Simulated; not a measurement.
# Lu12Si12Au12, r2SCAN: a self-consistent calculation at fixed positions

Program: an electronic-structure code (development build), plane waves with its own PAW datasets. The cell is a slab in vacuum. It was generated, and needn't be a real material.

## Input

Lengths are in Å, energies in eV and positions fractional. Keys for the starting density, mixing and convergence are left out.

```yaml
crystal:
  lattice:
    - [7.12642, 0.0, 0.0]
    - [0.011293, 4.234495, 0.0]
    - [0.0, 0.0, 37.82947972]
  atoms:
    - { symbol: Lu, position: [0.001818, 0.755601, 0.25788191] }
    - { symbol: Lu, position: [0.998974, 0.218355, 0.35407827] }
    - { symbol: Lu, position: [0.013229, 0.712846, 0.45031037] }
    - { symbol: Lu, position: [0.997113, 0.214625, 0.54555456] }
    - { symbol: Lu, position: [0.994674, 0.729936, 0.64533724] }
    - { symbol: Lu, position: [0.021317, 0.193393, 0.74085461] }
    - { symbol: Lu, position: [0.515974, 0.744668, 0.25991491] }
    - { symbol: Lu, position: [0.506486, 0.237839, 0.3529363] }
    - { symbol: Lu, position: [0.508937, 0.708125, 0.45243866] }
    - { symbol: Lu, position: [0.5066, 0.206854, 0.54757881] }
    - { symbol: Lu, position: [0.522234, 0.687337, 0.64535392] }
    - { symbol: Lu, position: [0.522082, 0.203738, 0.74305517] }
    - { symbol: Si, position: [0.274068, 0.277593, 0.22469249] }
    - { symbol: Si, position: [0.294318, 0.744885, 0.31986362] }
    - { symbol: Si, position: [0.316546, 0.205253, 0.41904911] }
    - { symbol: Si, position: [0.303375, 0.73542, 0.51332683] }
    - { symbol: Si, position: [0.297044, 0.220612, 0.61273945] }
    - { symbol: Si, position: [0.318277, 0.703385, 0.70931144] }
    - { symbol: Si, position: [0.69695, 0.235704, 0.22671596] }
    - { symbol: Si, position: [0.705428, 0.748667, 0.32278525] }
    - { symbol: Si, position: [0.711086, 0.207854, 0.41715033] }
    - { symbol: Si, position: [0.718742, 0.72611, 0.51677419] }
    - { symbol: Si, position: [0.722893, 0.226471, 0.61517587] }
    - { symbol: Si, position: [0.719308, 0.705338, 0.70754845] }
    - { symbol: Au, position: [0.226337, 0.240489, 0.29137073] }
    - { symbol: Au, position: [0.219111, 0.737609, 0.38645291] }
    - { symbol: Au, position: [0.227785, 0.229542, 0.48166613] }
    - { symbol: Au, position: [0.235164, 0.737454, 0.57985736] }
    - { symbol: Au, position: [0.257119, 0.243669, 0.67635629] }
    - { symbol: Au, position: [0.22998, 0.720612, 0.77530751] }
    - { symbol: Au, position: [0.771381, 0.240561, 0.28919082] }
    - { symbol: Au, position: [0.77856, 0.728388, 0.38682616] }
    - { symbol: Au, position: [0.77843, 0.217295, 0.48399057] }
    - { symbol: Au, position: [0.794463, 0.724505, 0.58098821] }
    - { symbol: Au, position: [0.806201, 0.232054, 0.67620937] }
    - { symbol: Au, position: [0.819607, 0.699685, 0.77370732] }
kpoints:
  mp_grid: { grid: [3, 4, 1], shift: [0.0, 0.5, 0.0] }
magnetization:
  spin_polarized: false
scf:
  occupations: { method: cold, width: 0.0581 }
  lower_state_search: "off"
hamiltonian:
  pseudopotentials: { kind: paw }
  xc: r2scan
efield:
  axis: 3
  dipole_correction: true
  amplitude: -0.012
basis:
  ecutwfc: 500
```

## Result

- Free energy: -342576.1951 eV per cell, -9516.0054 eV per atom (its zero depends on the PAW datasets)
- Energy extrapolated to zero smearing: -342576.1941 eV per cell
- Valence electrons: 576
- k-points at the start of the run: 6
- Spin: not polarised

Electrons near each atom are the smooth valence density's integral over a sphere (radii in Å: Lu 1.40, Si 1.40, Au 1.40). The spheres may overlap, only waves up to 11 Å⁻¹ are summed, and the values aren't ionic charges.

| Atom | Electrons |
|---|---|
| Lu 1 | 22.79 |
| Lu 2 | 22.91 |
| Lu 3 | 22.90 |
| Lu 4 | 22.91 |
| Lu 5 | 22.96 |
| Lu 6 | 22.89 |
| Lu 7 | 23.00 |
| Lu 8 | 23.01 |
| Lu 9 | 23.02 |
| Lu 10 | 22.95 |
| Lu 11 | 23.06 |
| Lu 12 | 22.82 |
| Si 13 | 3.04 |
| Si 14 | 3.66 |
| Si 15 | 3.61 |
| Si 16 | 3.60 |
| Si 17 | 3.59 |
| Si 18 | 3.59 |
| Si 19 | 3.21 |
| Si 20 | 3.67 |
| Si 21 | 3.62 |
| Si 22 | 3.63 |
| Si 23 | 3.67 |
| Si 24 | 3.59 |
| Au 25 | 18.23 |
| Au 26 | 18.15 |
| Au 27 | 18.23 |
| Au 28 | 18.14 |
| Au 29 | 18.21 |
| Au 30 | 17.86 |
| Au 31 | 18.24 |
| Au 32 | 18.24 |
| Au 33 | 18.19 |
| Au 34 | 18.19 |
| Au 35 | 18.29 |
| Au 36 | 17.87 |

Long-wave Fourier components of the smooth valence density, as the integral over the cell of the density times exp(-iG·r), in electrons:

| h k l | d, Å | Re | Im |
|---|---|---|---|
| 0 0 1 | 37.830 | -306 | 18.0 |
| 0 0 2 | 18.915 | -77.5 | 11.7 |
| 0 0 3 | 12.610 | 78.6 | -15.3 |
| 0 0 4 | 9.457 | 70.5 | -20.0 |
| 0 0 5 | 7.566 | -25.0 | 5.32 |
| 1 0 0 | 7.126 | 27.6 | 5.26 |
| 1 0 1 | 7.003 | -11.5 | 5.01 |
| 1 0 -1 | 7.003 | -13.6 | -12.0 |
| 1 0 2 | 6.669 | -1.26 | 1.43 |
| 1 0 -2 | 6.669 | -9.44 | -4.30 |
| 0 0 6 | 6.305 | -54.4 | 31.2 |
| 1 0 3 | 6.204 | -5.33 | -3.02 |
| 1 0 -3 | 6.204 | 6.97 | 12.4 |
| 1 0 4 | 5.691 | 3.51 | -5.74 |

This state isn't known to be the ground state.
